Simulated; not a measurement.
# Cd2O2, Hartree-Fock: a self-consistent calculation at fixed positions

Program: an electronic-structure code (development build), plane waves with its own PAW datasets. The cell is strained, with displaced atoms. It was generated, and needn't be a real material.

## Input

Lengths are in Å, energies in eV and positions fractional. Keys for the starting density, mixing and convergence are left out.

```yaml
crystal:
  lattice:
    - [-2.344928, 0.001508, 2.347533]
    - [2.360244, 0.010283, 2.362849]
    - [0.008775, 4.716666, 0.011791]
  atoms:
    - { symbol: Cd, position: [0.003401, 0.027511, 0.076937] }
    - { symbol: Cd, position: [0.469012, 0.523896, 0.463044] }
    - { symbol: O, position: [0.010271, 0.957823, 0.474026] }
    - { symbol: O, position: [0.446179, 0.545707, 0.994735] }
kpoints:
  mp_grid: { grid: [3, 3, 2], shift: [0, 0, 0] }
magnetization:
  spin_polarized: false
scf:
  occupations: { method: gaussian, width: 0.0605 }
hamiltonian:
  pseudopotentials: { kind: paw }
  xc: hf
basis:
  ecutwfc: 420
```

## Result

The hybrid ran on the mesh above. Its free energy and density were then corrected to a 5×5×4 mesh, by adding the change that a PBE run showed between the two meshes.

- Free energy: -17510.7451 eV per cell, -4377.6863 eV per atom (its zero depends on the PAW datasets)
- Valence electrons: 52
- k-points at the start of the run: 10
- Spin: not polarised

Electrons near each atom are the smooth valence density's integral over a sphere (radii in Å: Cd 1.40, O 0.95). The spheres may overlap, only waves up to 11 Å⁻¹ are summed, and the values aren't ionic charges.

| Atom | Electrons |
|---|---|
| Cd 1 | 19.04 |
| Cd 2 | 18.73 |
| O 3 | 5.90 |
| O 4 | 5.78 |

Long-wave Fourier components of the smooth valence density, as its integral over the cell times exp(-iG·r), in electrons:

| h k l | d, Å | Re | Im |
|---|---|---|---|
| 0 0 1 | 4.717 | -1.34 | -12.3 |
| 0 1 0 | 3.340 | -0.03 | 2.39 |
| 1 0 0 | 3.318 | 0.55 | -5.04 |
| 0 1 1 | 2.734 | 14.5 | -7.40 |
| 0 1 -1 | 2.718 | 15.3 | 0.06 |
| 1 0 1 | 2.715 | 14.1 | -2.86 |
| 1 0 -1 | 2.713 | 15.5 | 4.81 |
| 0 0 2 | 2.358 | 23.8 | -2.76 |
| 1 1 0 | 2.355 | 29.7 | -0.71 |
| 1 -1 0 | 2.353 | 28.3 | 6.46 |
| 1 1 1 | 2.111 | -1.67 | -9.97 |
| 1 -1 -1 | 2.108 | -2.13 | 8.25 |
| 1 1 -1 | 2.103 | -0.28 | 4.67 |
| 1 -1 1 | 2.102 | 0.39 | -6.17 |

This state isn't known to be the ground state.
